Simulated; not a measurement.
# Sr2H2Br2, PBE: a self-consistent calculation at fixed positions

Program: an electronic-structure code (development build), plane waves with its own PAW datasets. The cell matches entry 9009182 of the Crystallography Open Database, at 0.996 times its volume per atom.

## Input

Lengths are in Å, energies in eV and positions fractional. Keys for the starting density, mixing and convergence are left out.

```yaml
crystal:
  lattice:
    - [4.247929, 0.0, 0.0]
    - [0.0, 4.247929, 0.0]
    - [0.0, 0.0, 7.279596]
  atoms:
    - { symbol: Sr, position: [0.0, 0.5, 0.155] }
    - { symbol: Sr, position: [0.5, 0.0, 0.845] }
    - { symbol: H, position: [0.0, 0.0, 0.0] }
    - { symbol: H, position: [0.5, 0.5, 0.0] }
    - { symbol: Br, position: [0.0, 0.5, 0.68] }
    - { symbol: Br, position: [0.5, 0.0, 0.32] }
kpoints:
  mp_grid: { grid: [4, 4, 3], shift: [0.5, 0.5, 0.0] }
magnetization:
  spin_polarized: false
scf:
  occupations: { method: fermi_dirac }
  lower_state_search: "off"
hamiltonian:
  pseudopotentials: { kind: paw }
  xc: pbe
basis:
  ecutwfc: 420
```

## Result

- Free energy: -12694.7133 eV per cell, -2115.7855 eV per atom (its zero depends on the PAW datasets)
- Energy extrapolated to zero smearing: -12694.7133 eV per cell
- Valence electrons: 36
- k-points at the start of the run: 6
- Spin: not polarised

Electrons near each atom are the smooth valence density's integral over a sphere (radii in Å: Sr 1.40, H 0.66, Br 1.40). The spheres may overlap, only waves up to 11 Å⁻¹ are summed, and the values aren't ionic charges.

| Atom | Electrons |
|---|---|
| Sr 1 | 8.03 |
| Sr 2 | 8.03 |
| H 3 | 0.68 |
| H 4 | 0.68 |
| Br 5 | 6.11 |
| Br 6 | 6.11 |

Long-wave Fourier components of the smooth valence density, as its integral over the cell times exp(-iG·r), in electrons:

| h k l | d, Å | Re | Im |
|---|---|---|---|
| 0 0 1 | 7.280 | 6.32 | 0.00 |
| 0 1 1 | 3.669 | 0.00 | 2.24 |
| 0 1 -1 | 3.669 | 0.00 | -2.24 |
| 1 0 1 | 3.669 | 0.00 | -2.24 |
| 1 0 -1 | 3.669 | 0.00 | 2.24 |
| 0 0 2 | 3.640 | -7.23 | 0.00 |
| 1 1 0 | 3.004 | -13.3 | 0.00 |
| 1 -1 0 | 3.004 | -13.3 | 0.00 |
| 1 1 1 | 2.777 | -1.12 | 0.00 |
| 1 1 -1 | 2.777 | -1.12 | 0.00 |
| 1 -1 1 | 2.777 | -1.12 | 0.00 |
| 1 -1 -1 | 2.777 | -1.12 | 0.00 |
| 0 1 2 | 2.764 | 0.00 | 11.6 |
| 0 1 -2 | 2.764 | 0.00 | -11.6 |

This state isn't known to be the ground state.
